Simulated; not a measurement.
# F12Ta2In, RPBE: a self-consistent calculation at fixed positions

Program: an electronic-structure code (development build), plane waves with its own PAW datasets. The cell is a known structure type with other elements put in, at an estimated volume. It was generated, and needn't be a real material.

## Input

Lengths are in Å, energies in eV and positions fractional. Keys for the starting density, mixing and convergence are left out.

```yaml
crystal:
  lattice:
    - [9.114034, 0.0, 0.0]
    - [-1.352755, 2.895822, 4.538676]
    - [-0.139865, -2.611538, 4.538676]
  atoms:
    - { symbol: F, position: [0.1305, 0.73, 0.2429] }
    - { symbol: F, position: [0.8695, 0.27, 0.7571] }
    - { symbol: F, position: [0.2028, 0.2856, 0.628] }
    - { symbol: F, position: [0.7972, 0.7144, 0.372] }
    - { symbol: F, position: [0.436, 0.7349, 0.2823] }
    - { symbol: F, position: [0.564, 0.2651, 0.7177] }
    - { symbol: F, position: [0.3712, 0.2704, 0.2008] }
    - { symbol: F, position: [0.6288, 0.7296, 0.7992] }
    - { symbol: F, position: [0.081, 0.258, 0.1814] }
    - { symbol: F, position: [0.919, 0.742, 0.8186] }
    - { symbol: Ta, position: [0.2694, 0.5109, 0.2237] }
    - { symbol: Ta, position: [0.7306, 0.4891, 0.7763] }
    - { symbol: F, position: [0.2775, 0.7342, 0.8237] }
    - { symbol: F, position: [0.7225, 0.2658, 0.1763] }
    - { symbol: In, position: [0.0, 0.0, 0.0] }
kpoints:
  mp_grid: { grid: [2, 4, 4], shift: [0.5, 0.5, 0.0] }
magnetization:
  spin_polarized: false
scf:
  occupations: { method: fermi_dirac }
  lower_state_search: "off"
hamiltonian:
  pseudopotentials: { kind: paw }
  xc: rpbe
basis:
  ecutwfc: 420
```

## Result

- Free energy: -35231.9489 eV per cell, -2348.7966 eV per atom (its zero depends on the PAW datasets)
- Energy extrapolated to zero smearing: -35231.8841 eV per cell
- Valence electrons: 123
- k-points at the start of the run: 16
- Spin: not polarised

Electrons near each atom are the smooth valence density's integral over a sphere (radii in Å: F 0.96, Ta 1.40, In 1.40). The spheres may overlap, only waves up to 11 Å⁻¹ are summed, and the values aren't ionic charges.

| Atom | Electrons |
|---|---|
| F 1 | 6.79 |
| F 2 | 6.79 |
| F 3 | 6.77 |
| F 4 | 6.77 |
| F 5 | 6.76 |
| F 6 | 6.76 |
| F 7 | 6.76 |
| F 8 | 6.76 |
| F 9 | 6.79 |
| F 10 | 6.79 |
| Ta 11 | 12.25 |
| Ta 12 | 12.25 |
| F 13 | 6.74 |
| F 14 | 6.74 |
| In 15 | 11.62 |

Long-wave Fourier components of the smooth valence density, as its integral over the cell times exp(-iG·r), in electrons:

| h k l | d, Å | Re | Im |
|---|---|---|---|
| 1 0 0 | 8.797 | 9.87 | 0.00 |
| 0 1 0 | 4.774 | -17.5 | 0.00 |
| 1 -1 0 | 4.745 | 11.3 | 0.00 |
| 0 0 1 | 4.643 | 16.8 | 0.00 |
| 0 1 1 | 4.539 | 7.74 | 0.00 |
| 2 0 0 | 4.399 | -15.8 | 0.00 |
| 1 -1 -1 | 4.309 | -14.5 | 0.00 |
| 1 0 1 | 4.282 | -14.9 | 0.00 |
| 1 0 -1 | 3.950 | 33.9 | 0.00 |
| 1 1 1 | 3.805 | 32.5 | 0.00 |
| 1 1 0 | 3.802 | 11.3 | 0.00 |
| 2 -1 0 | 3.758 | 32.3 | 0.00 |
| 2 -1 -1 | 3.430 | 14.0 | 0.00 |
| 2 0 1 | 3.361 | 11.6 | 0.00 |

This state isn't known to be the ground state.
